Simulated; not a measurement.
# NiSiFe2, a composed functional: a self-consistent calculation at fixed positions

Program: an electronic-structure code (development build), plane waves with its own PAW datasets. The cell is a known structure type with other elements put in, at an estimated volume. It was generated, and needn't be a real material.

## Input

Lengths are in Å, energies in eV and positions fractional. Keys for the starting density, mixing and convergence are left out.

```yaml
crystal:
  lattice:
    - [0.0, 2.821406, 2.821406]
    - [2.821406, 0.0, 2.821406]
    - [2.821406, 2.821406, 0.0]
  atoms:
    - { symbol: Ni, position: [0.5, 0.5, 0.5] }
    - { symbol: Si, position: [0.0, 0.0, 0.0] }
    - { symbol: Fe, position: [0.25, 0.25, 0.25] }
    - { symbol: Fe, position: [0.75, 0.75, 0.75] }
kpoints:
  mp_grid: { grid: [3, 3, 3], shift: [0, 0, 0] }
magnetization:
  spin_polarized: false
scf:
  occupations: { method: fermi_dirac }
hamiltonian:
  pseudopotentials: { kind: paw }
  xc: { exchange: pbesol, correlation: pbesol, exx: { coeff: 0.392 } }
basis:
  ecutwfc: 420
```

## Result

The hybrid ran on the mesh above. Its free energy and density were then corrected to a 6×6×6 mesh, by adding the change that a PBEsol run showed between the two meshes.

- Free energy: -15364.9984 eV per cell, -3841.2496 eV per atom (its zero depends on the PAW datasets)
- Valence electrons: 54
- k-points at the start of the run: 4
- Spin: not polarised

Electrons near each atom are the smooth valence density's integral over a sphere (radii in Å: Ni 1.38, Si 1.40, Fe 1.40). The spheres may overlap, only waves up to 11 Å⁻¹ are summed, and the values aren't ionic charges.

| Atom | Electrons |
|---|---|
| Ni 1 | 18.02 |
| Si 2 | 3.75 |
| Fe 3 | 16.14 |
| Fe 4 | 16.14 |

Long-wave Fourier components of the smooth valence density, as the integral over the cell of the density times exp(-iG·r), in electrons:

| h k l | d, Å | Re | Im |
|---|---|---|---|
| 0 0 1 | 3.258 | -12.9 | 0.00 |
| 0 1 0 | 3.258 | -12.9 | 0.00 |
| 1 0 0 | 3.258 | -12.9 | 0.00 |
| 1 1 1 | 3.258 | -12.9 | 0.00 |
| 0 1 1 | 2.821 | -8.02 | 0.00 |
| 1 0 1 | 2.821 | -8.02 | 0.00 |
| 1 1 0 | 2.821 | -8.02 | 0.00 |
| 1 -1 0 | 1.995 | 27.1 | 0.00 |
| 0 1 -1 | 1.995 | 27.1 | 0.00 |
| 1 0 -1 | 1.995 | 27.1 | 0.00 |
| 1 1 2 | 1.995 | 27.1 | 0.00 |
| 1 2 1 | 1.995 | 27.1 | 0.00 |
| 2 1 1 | 1.995 | 27.1 | 0.00 |
| 1 -1 1 | 1.701 | -9.24 | 0.00 |

This state isn't known to be the ground state. Spin polarisation was switched off, and a magnetic state may lie much lower.
